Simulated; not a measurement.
# Au2Ga2Lu, PBE: a self-consistent calculation at fixed positions

Program: an electronic-structure code (development build), plane waves with its own PAW datasets. The cell is a known structure type with other elements put in, then strained and with its atoms displaced. It was generated, and needn't be a real material.

## Input

Lengths are in Å, energies in eV and positions fractional. Keys for the starting density, mixing and convergence are left out.

```yaml
crystal:
  lattice:
    - [0.028596, 4.394113, -0.002605]
    - [4.360904, 0.028596, 0.040292]
    - [2.146221, 2.214493, -5.231317]
  atoms:
    - { symbol: Au, position: [0.761527, 0.222858, 0.509532] }
    - { symbol: Au, position: [0.277918, 0.740102, 0.493175] }
    - { symbol: Ga, position: [0.375861, 0.385689, 0.261112] }
    - { symbol: Ga, position: [0.625553, 0.614806, 0.74524] }
    - { symbol: Lu, position: [0.977354, 0.982112, 0.010095] }
kpoints:
  mp_grid: { grid: [5, 5, 4], shift: [0.0, 0.0, 0.0] }
magnetization:
  spin_polarized: false
scf:
  occupations: { method: tetrahedron }
  lower_state_search: "off"
hamiltonian:
  pseudopotentials: { kind: paw }
  xc: pbe
basis:
  ecutwfc: 420
```

## Result

- Free energy: -48599.0052 eV per cell, -9719.8010 eV per atom (its zero depends on the PAW datasets)
- Valence electrons: 89
- k-points at the start of the run: 51
- Spin: not polarised

Electrons near each atom are the smooth valence density's integral over a sphere (radii in Å: Au 1.40, Ga 1.40, Lu 1.40). The spheres may overlap, only waves up to 11 Å⁻¹ are summed, and the values aren't ionic charges.

| Atom | Electrons |
|---|---|
| Au 1 | 18.02 |
| Au 2 | 18.02 |
| Ga 3 | 12.33 |
| Ga 4 | 12.29 |
| Lu 5 | 22.61 |

Long-wave Fourier components of the smooth valence density, as its integral over the cell times exp(-iG·r), in electrons:

| h k l | d, Å | Re | Im |
|---|---|---|---|
| 0 0 1 | 5.250 | -11.7 | -1.07 |
| 1 0 1 | 4.055 | 5.67 | 1.92 |
| 0 1 0 | 4.053 | 5.45 | 2.42 |
| 1 0 0 | 4.051 | 3.27 | 3.08 |
| 0 1 1 | 4.000 | 6.63 | 1.23 |
| 1 1 1 | 3.115 | 11.3 | 3.24 |
| 1 -1 0 | 3.075 | 12.4 | 6.21 |
| 0 1 -1 | 2.754 | 25.7 | 2.78 |
| 1 0 2 | 2.739 | 30.6 | -0.49 |
| 1 0 -1 | 2.736 | 30.7 | 3.26 |
| 0 1 2 | 2.705 | 28.8 | -0.92 |
| 1 1 0 | 2.694 | 37.5 | 3.86 |
| 1 -1 1 | 2.670 | 36.3 | -5.70 |
| 1 1 2 | 2.665 | 33.7 | 1.64 |

This state isn't known to be the ground state.
